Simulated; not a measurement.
# Cl3Re, a composed functional: a self-consistent calculation at fixed positions

Program: an electronic-structure code (development build), plane waves with its own PAW datasets. The cell is a known structure type with other elements put in, at an estimated volume. It was generated, and needn't be a real material.

## Input

Lengths are in Å, energies in eV and positions fractional. Keys for the starting density, mixing and convergence are left out.

```yaml
crystal:
  lattice:
    - [3.508862, 0.0, 0.0]
    - [-1.754431, 3.038765, 0.0]
    - [0.0, 0.0, 8.592925]
  atoms:
    - { symbol: Cl, position: [0.0, 0.0, 0.0] }
    - { symbol: Cl, position: [0.33333, 0.66667, 0.33333] }
    - { symbol: Cl, position: [0.66667, 0.33333, 0.66667] }
    - { symbol: Re, position: [0.0, 0.0, 0.5], spin: 2.0 }
kpoints:
  mp_grid: { grid: [6, 6, 2], shift: [0, 0, 0] }
magnetization:
  spin_polarized: true
scf:
  occupations: { method: fermi_dirac, width: 0.022 }
hamiltonian:
  pseudopotentials: { kind: paw }
  xc: { preset: r2scan0, exx: 0.093 }
basis:
  ecutwfc: 500
```

## Result

- Free energy: -14129.1955 eV per cell, -3532.2989 eV per atom (its zero depends on the PAW datasets)
- Energy extrapolated to zero smearing: -14129.1955 eV per cell
- Valence electrons: 36
- k-points at the start of the run: 14
- Spin: collinear
- Total spin moment of the cell: about 0.9 μB

Electrons near each atom are the smooth valence density's integral over a sphere (radii in Å: Cl 1.28, Re 1.40). The spheres may overlap, only waves up to 11 Å⁻¹ are summed, and the values aren't ionic charges. The spin moments are the program's own, from other spheres that don't overlap.

| Atom | Electrons | Spin moment, μB |
|---|---|---|
| Cl 1 | 5.98 | -0.56 |
| Cl 2 | 6.28 | 0.03 |
| Cl 3 | 6.28 | 0.03 |
| Re 4 | 13.47 | 1.08 |

Long-wave Fourier components of the smooth valence density, as its integral over the cell times exp(-iG·r), in electrons:

| h k l | d, Å | Re | Im |
|---|---|---|---|
| 0 0 1 | 8.593 | -13.5 | 0.00 |
| 0 0 2 | 4.296 | 11.2 | 0.00 |
| 0 1 0 | 3.039 | 8.34 | 0.00 |
| 1 0 0 | 3.039 | 8.37 | 0.00 |
| 1 -1 0 | 3.039 | 8.36 | 0.00 |
| 0 1 1 | 2.865 | 1.80 | 0.00 |
| 0 1 -1 | 2.865 | -7.73 | 0.00 |
| 1 0 1 | 2.865 | -7.69 | 0.00 |
| 1 0 -1 | 2.865 | 1.87 | 0.00 |
| 1 -1 1 | 2.865 | 1.86 | 0.00 |
| 1 -1 -1 | 2.865 | -7.70 | 0.00 |
| 0 0 3 | 2.864 | 1.63 | 0.00 |
| 0 1 2 | 2.481 | 6.44 | 0.00 |
| 0 1 -2 | 2.481 | 13.8 | 0.00 |

This state isn't known to be the ground state.
